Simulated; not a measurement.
# MnCl, a composed functional: a self-consistent calculation at fixed positions

Program: an electronic-structure code (development build), plane waves with its own PAW datasets. The cell is a known structure type with other elements put in, at an estimated volume. It was generated, and needn't be a real material.

## Input

Lengths are in Å, energies in eV and positions fractional. Keys for the starting density, mixing and convergence are left out.

```yaml
crystal:
  lattice:
    - [1.71910962, 2.97757909, 0.0]
    - [-1.71910962, 2.97757909, 0.0]
    - [0.0, 0.0, 3.26279903]
  atoms:
    - { symbol: Mn, position: [0.3333, 0.3334, 0.5], spin: 4.5 }
    - { symbol: Cl, position: [0.0, 0.0, 0.0] }
kpoints:
  mp_grid: { grid: [4, 4, 3], shift: [0, 0, 0] }
magnetization:
  spin_polarized: true
scf:
  occupations: { method: cold, width: 0.1051 }
hamiltonian:
  pseudopotentials: { kind: paw }
  xc:
    exchange: pbe
    correlation: pbe
    exx: { coeff: 0.303, omega: 0.274 }
basis:
  ecutwfc: 420
```

## Result

The hybrid ran on the mesh above. Its free energy and density were then corrected to a 6×6×6 mesh, by adding the change that a PBE run showed between the two meshes.

- Free energy: -4979.1555 eV per cell, -2489.5777 eV per atom (its zero depends on the PAW datasets)
- Valence electrons: 22
- k-points at the start of the run: 14
- Spin: collinear
- Total spin moment of the cell: about 4.0 μB

Electrons near each atom are the smooth valence density's integral over a sphere (radii in Å: Mn 1.40, Cl 1.28). The spheres may overlap, only waves up to 11 Å⁻¹ are summed, and the values aren't ionic charges. The spin moments are the program's own, from other spheres that don't overlap.

| Atom | Electrons | Spin moment, μB |
|---|---|---|
| Mn 1 | 14.03 | 4.10 |
| Cl 2 | 6.38 | 0.05 |

Long-wave Fourier components of the smooth valence density, as its integral over the cell times exp(-iG·r), in electrons:

| h k l | d, Å | Re | Im |
|---|---|---|---|
| 0 0 1 | 3.263 | -7.06 | 0.00 |
| 0 1 0 | 2.978 | -1.76 | -8.88 |
| 1 0 0 | 2.978 | -1.76 | -8.88 |
| 1 1 0 | 2.978 | -1.76 | 8.88 |
| 0 1 1 | 2.199 | 6.07 | 7.18 |
| 0 1 -1 | 2.199 | 6.07 | 7.18 |
| 1 0 1 | 2.199 | 6.07 | 7.19 |
| 1 0 -1 | 2.199 | 6.07 | 7.19 |
| 1 1 1 | 2.199 | 6.07 | -7.19 |
| 1 1 -1 | 2.199 | 6.07 | -7.19 |
| 1 -1 0 | 1.719 | 7.18 | 0.00 |
| 1 2 0 | 1.719 | 7.18 | 0.00 |
| 2 1 0 | 1.719 | 7.18 | 0.00 |
| 0 0 2 | 1.631 | 6.58 | 0.00 |

This state isn't known to be the ground state.
